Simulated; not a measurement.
# Ag2O4Fe2, r2SCAN: a self-consistent calculation at fixed positions

Program: an electronic-structure code (development build), plane waves with its own PAW datasets. The cell matches entry 4331398 of the Crystallography Open Database, at 1.028 times its volume per atom.

## Input

Lengths are in Å, energies in eV and positions fractional. Keys for the starting density, mixing and convergence are left out.

```yaml
crystal:
  lattice:
    - [1.53351211, -0.88538109, 12.50721393]
    - [-1.53351211, 0.885371, 6.25360697]
    - [1.53351211, 2.6561231, 0.0]
  atoms:
    - { symbol: Ag, position: [0.0, 0.0, 0.0] }
    - { symbol: Ag, position: [0.5, 0.0, 0.5] }
    - { symbol: O, position: [0.1112, 0.1112, 0.0] }
    - { symbol: O, position: [0.6112, 0.1112, 0.5] }
    - { symbol: O, position: [0.3888, 0.8888, 0.5] }
    - { symbol: O, position: [0.8888, 0.8888, 0.0] }
    - { symbol: Fe, position: [0.0, 0.5, 0.5], spin: 4.0 }
    - { symbol: Fe, position: [0.5, 0.5, 0.0], spin: -4.0 }
kpoints:
  mp_grid: { grid: [4, 7, 6], shift: [0.0, 0.5, 0.0] }
magnetization:
  spin_polarized: true
scf:
  occupations: { method: fermi_dirac }
hamiltonian:
  pseudopotentials: { kind: paw }
  xc: r2scan
basis:
  ecutwfc: 500
```

## Result

- Free energy: -26452.4644 eV per cell, -3306.5581 eV per atom (its zero depends on the PAW datasets)
- Energy extrapolated to zero smearing: -26452.4622 eV per cell
- Valence electrons: 94
- k-points at the start of the run: 60
- Spin: collinear
- Total spin moment of the cell: about 0.0 μB

Electrons near each atom are the smooth valence density's integral over a sphere (radii in Å: Ag 1.40, O 0.95, Fe 1.40). The spheres may overlap, only waves up to 11 Å⁻¹ are summed, and the values aren't ionic charges. The spin moments are the program's own, from other spheres that don't overlap.

| Atom | Electrons | Spin moment, μB |
|---|---|---|
| Ag 1 | 18.10 | 0.00 |
| Ag 2 | 18.10 | 0.00 |
| O 3 | 5.72 | 0.10 |
| O 4 | 5.72 | -0.10 |
| O 5 | 5.72 | -0.10 |
| O 6 | 5.72 | 0.10 |
| Fe 7 | 15.59 | 3.92 |
| Fe 8 | 15.59 | -3.92 |

Long-wave Fourier components of the smooth valence density, as its integral over the cell times exp(-iG·r), in electrons:

| h k l | d, Å | Re | Im |
|---|---|---|---|
| 2 1 0 | 6.254 | -6.03 | 0.00 |
| 4 2 0 | 3.127 | 39.7 | 0.00 |
| 1 0 -1 | 2.630 | 14.5 | 0.00 |
| 1 0 1 | 2.630 | 14.5 | 0.00 |
| 0 1 0 | 2.630 | 14.5 | 0.00 |
| 1 1 -1 | 2.556 | 45.1 | 0.00 |
| 1 1 1 | 2.556 | 45.1 | 0.00 |
| 2 0 0 | 2.556 | 45.1 | 0.00 |
| 3 1 -1 | 2.311 | 25.4 | 0.00 |
| 3 1 1 | 2.311 | 25.4 | 0.00 |
| 2 2 0 | 2.311 | 25.4 | 0.00 |
| 3 2 -1 | 2.168 | -11.9 | 0.00 |
| 3 2 1 | 2.168 | -11.9 | 0.00 |
| 4 1 0 | 2.168 | -11.9 | 0.00 |

This state isn't known to be the ground state.
